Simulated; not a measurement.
# CaGa2Te4, a composed functional: a self-consistent calculation at fixed positions

Program: an electronic-structure code (development build), plane waves with its own PAW datasets. The cell is a known structure type with other elements put in, then strained and with its atoms displaced. It was generated, and needn't be a real material.

## Input

Lengths are in Å, energies in eV and positions fractional. Keys for the starting density, mixing and convergence are left out.

```yaml
crystal:
  lattice:
    - [-0.05349, 5.964689, 0.048298]
    - [5.96728, -0.05349, -0.079875]
    - [3.034306, 2.908792, -5.964629]
  atoms:
    - { symbol: Ca, position: [0.986618, 0.963754, 0.015393] }
    - { symbol: Ga, position: [0.758491, 0.232291, 0.513668] }
    - { symbol: Ga, position: [0.493431, 0.495324, 0.001641] }
    - { symbol: Te, position: [0.402152, 0.412381, 0.722876] }
    - { symbol: Te, position: [0.598482, 0.106323, 0.288] }
    - { symbol: Te, position: [0.861614, 0.878734, 0.728553] }
    - { symbol: Te, position: [0.146421, 0.594413, 0.274758] }
kpoints:
  mp_grid: { grid: [4, 4, 3], shift: [0.5, 0.0, 0.0] }
magnetization:
  spin_polarized: false
scf:
  occupations: { method: fermi_dirac, width: 0.0841 }
  lower_state_search: "off"
hamiltonian:
  pseudopotentials: { kind: paw }
  xc: { exchange: { rpbe: 0.61, slater: 0.39 }, correlation: pbe }
basis:
  ecutwfc: 420
```

## Result

- Free energy: -36893.3906 eV per cell, -5270.4844 eV per atom (its zero depends on the PAW datasets)
- Energy extrapolated to zero smearing: -36893.3906 eV per cell
- Valence electrons: 100
- k-points at the start of the run: 24
- Spin: not polarised

Electrons near each atom are the smooth valence density's integral over a sphere (radii in Å: Ca 1.40, Ga 1.40, Te 1.40). The spheres may overlap, only waves up to 11 Å⁻¹ are summed, and the values aren't ionic charges.

| Atom | Electrons |
|---|---|
| Ca 1 | 8.71 |
| Ga 2 | 12.38 |
| Ga 3 | 12.17 |
| Te 4 | 14.22 |
| Te 5 | 14.25 |
| Te 6 | 14.41 |
| Te 7 | 14.31 |

Long-wave Fourier components of the smooth valence density, as its integral over the cell times exp(-iG·r), in electrons:

| h k l | d, Å | Re | Im |
|---|---|---|---|
| 0 0 1 | 5.947 | -1.32 | 0.30 |
| 0 1 1 | 5.389 | -6.74 | 11.9 |
| 1 0 0 | 5.364 | -7.81 | 11.0 |
| 1 0 1 | 5.298 | -8.34 | -11.4 |
| 0 1 0 | 5.277 | -4.56 | -8.32 |
| 1 -1 0 | 4.255 | 7.69 | 6.14 |
| 1 1 1 | 4.181 | 7.33 | 2.26 |
| 1 -1 -1 | 3.510 | 25.6 | -42.9 |
| 1 1 2 | 3.432 | 23.5 | -40.8 |
| 1 -1 1 | 3.413 | 26.9 | 36.1 |
| 1 1 0 | 3.408 | 25.1 | 43.7 |
| 0 1 2 | 3.342 | -0.66 | -8.84 |
| 1 0 -1 | 3.325 | 2.63 | -9.27 |
| 1 0 2 | 3.278 | 1.50 | 7.82 |

This state isn't known to be the ground state.
